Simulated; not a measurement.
# O14K7As7, r2SCAN: a self-consistent calculation at fixed positions

Program: an electronic-structure code (development build), plane waves with its own PAW datasets. The cell is a slab in vacuum. It was generated, and needn't be a real material.

## Input

Lengths are in Å, energies in eV and positions fractional. Keys for the starting density, mixing and convergence are left out.

```yaml
crystal:
  lattice:
    - [5.986638, 0.0, 0.0]
    - [-2.009627, -6.199176, 0.0]
    - [0.0, 0.0, 27.26312998]
  atoms:
    - { symbol: O, position: [0.471739, 0.675024, 0.3136392] }
    - { symbol: O, position: [0.920871, 0.629238, 0.37611383] }
    - { symbol: O, position: [0.457232, 0.640023, 0.44428838] }
    - { symbol: O, position: [0.960628, 0.663142, 0.50301637] }
    - { symbol: O, position: [0.483363, 0.66539, 0.56283411] }
    - { symbol: O, position: [0.973419, 0.680496, 0.62947543] }
    - { symbol: O, position: [0.448889, 0.676088, 0.68756606] }
    - { symbol: O, position: [0.059078, 0.373726, 0.31902408] }
    - { symbol: O, position: [0.502093, 0.352993, 0.37865682] }
    - { symbol: O, position: [0.007072, 0.333611, 0.44161048] }
    - { symbol: O, position: [0.549152, 0.307048, 0.50114629] }
    - { symbol: O, position: [0.999898, 0.342771, 0.56597569] }
    - { symbol: O, position: [0.50808, 0.371472, 0.62684439] }
    - { symbol: O, position: [0.032229, 0.360943, 0.68180555] }
    - { symbol: K, position: [0.2388, 0.996052, 0.31177638] }
    - { symbol: K, position: [0.728394, 0.980519, 0.37375017] }
    - { symbol: K, position: [0.273874, 0.00511, 0.43837923] }
    - { symbol: K, position: [0.740644, 0.995259, 0.49453919] }
    - { symbol: K, position: [0.265027, 0.031676, 0.56259419] }
    - { symbol: K, position: [0.728437, 0.051289, 0.63205155] }
    - { symbol: K, position: [0.207992, 0.00581, 0.68260124] }
    - { symbol: As, position: [0.749584, 0.494473, 0.31501248] }
    - { symbol: As, position: [0.264902, 0.506274, 0.37589572] }
    - { symbol: As, position: [0.744885, 0.518699, 0.44166864] }
    - { symbol: As, position: [0.233238, 0.52101, 0.50618704] }
    - { symbol: As, position: [0.734047, 0.537235, 0.56348116] }
    - { symbol: As, position: [0.241965, 0.547118, 0.62817647] }
    - { symbol: As, position: [0.73042, 0.493796, 0.68822362] }
kpoints:
  mp_grid: { grid: [3, 3, 1], shift: [0.5, 0.0, 0.0] }
magnetization:
  spin_polarized: false
scf:
  occupations: { method: fermi_dirac }
  lower_state_search: "off"
hamiltonian:
  pseudopotentials: { kind: paw }
  xc: r2scan
efield:
  axis: 3
  dipole_correction: true
  amplitude: -0.174
basis:
  ecutwfc: 500
```

## Result

- Free energy: -52796.7367 eV per cell, -1885.5977 eV per atom (its zero depends on the PAW datasets)
- Energy extrapolated to zero smearing: -52796.6249 eV per cell
- Valence electrons: 252
- k-points at the start of the run: 5
- Spin: not polarised

Electrons near each atom are the smooth valence density's integral over a sphere (radii in Å: O 0.95, K 1.40, As 1.40). The spheres may overlap, only waves up to 11 Å⁻¹ are summed, and the values aren't ionic charges.

| Atom | Electrons |
|---|---|
| O 1 | 5.50 |
| O 2 | 5.62 |
| O 3 | 5.64 |
| O 4 | 5.64 |
| O 5 | 5.67 |
| O 6 | 5.59 |
| O 7 | 5.51 |
| O 8 | 5.54 |
| O 9 | 5.61 |
| O 10 | 5.53 |
| O 11 | 5.55 |
| O 12 | 5.55 |
| O 13 | 5.58 |
| O 14 | 5.54 |
| K 15 | 7.81 |
| K 16 | 7.85 |
| K 17 | 7.85 |
| K 18 | 7.89 |
| K 19 | 7.86 |
| K 20 | 7.88 |
| K 21 | 7.85 |
| As 22 | 13.68 |
| As 23 | 14.00 |
| As 24 | 13.85 |
| As 25 | 13.73 |
| As 26 | 13.91 |
| As 27 | 13.99 |
| As 28 | 13.58 |

Long-wave Fourier components of the smooth valence density, as its integral over the cell times exp(-iG·r), in electrons:

| h k l | d, Å | Re | Im |
|---|---|---|---|
| 0 0 1 | 27.263 | -180 | 2.32 |
| 0 0 2 | 13.632 | 35.7 | -2.28 |
| 0 0 3 | 9.088 | 51.9 | -0.02 |
| 0 0 4 | 6.816 | -33.7 | 2.32 |
| 0 1 0 | 6.199 | -84.3 | 8.18 |
| 0 1 1 | 6.045 | 59.2 | -6.47 |
| 0 1 -1 | 6.045 | 60.8 | -5.71 |
| 1 0 0 | 5.695 | -4.92 | 4.71 |
| 0 1 2 | 5.643 | -9.16 | 1.80 |
| 0 1 -2 | 5.643 | -12.7 | 2.09 |
| 1 0 1 | 5.575 | 4.54 | -0.67 |
| 1 0 -1 | 5.575 | 3.04 | -4.40 |
| 0 0 5 | 5.453 | -24.0 | -2.58 |
| 1 0 2 | 5.255 | -3.74 | -2.95 |

This state isn't known to be the ground state.
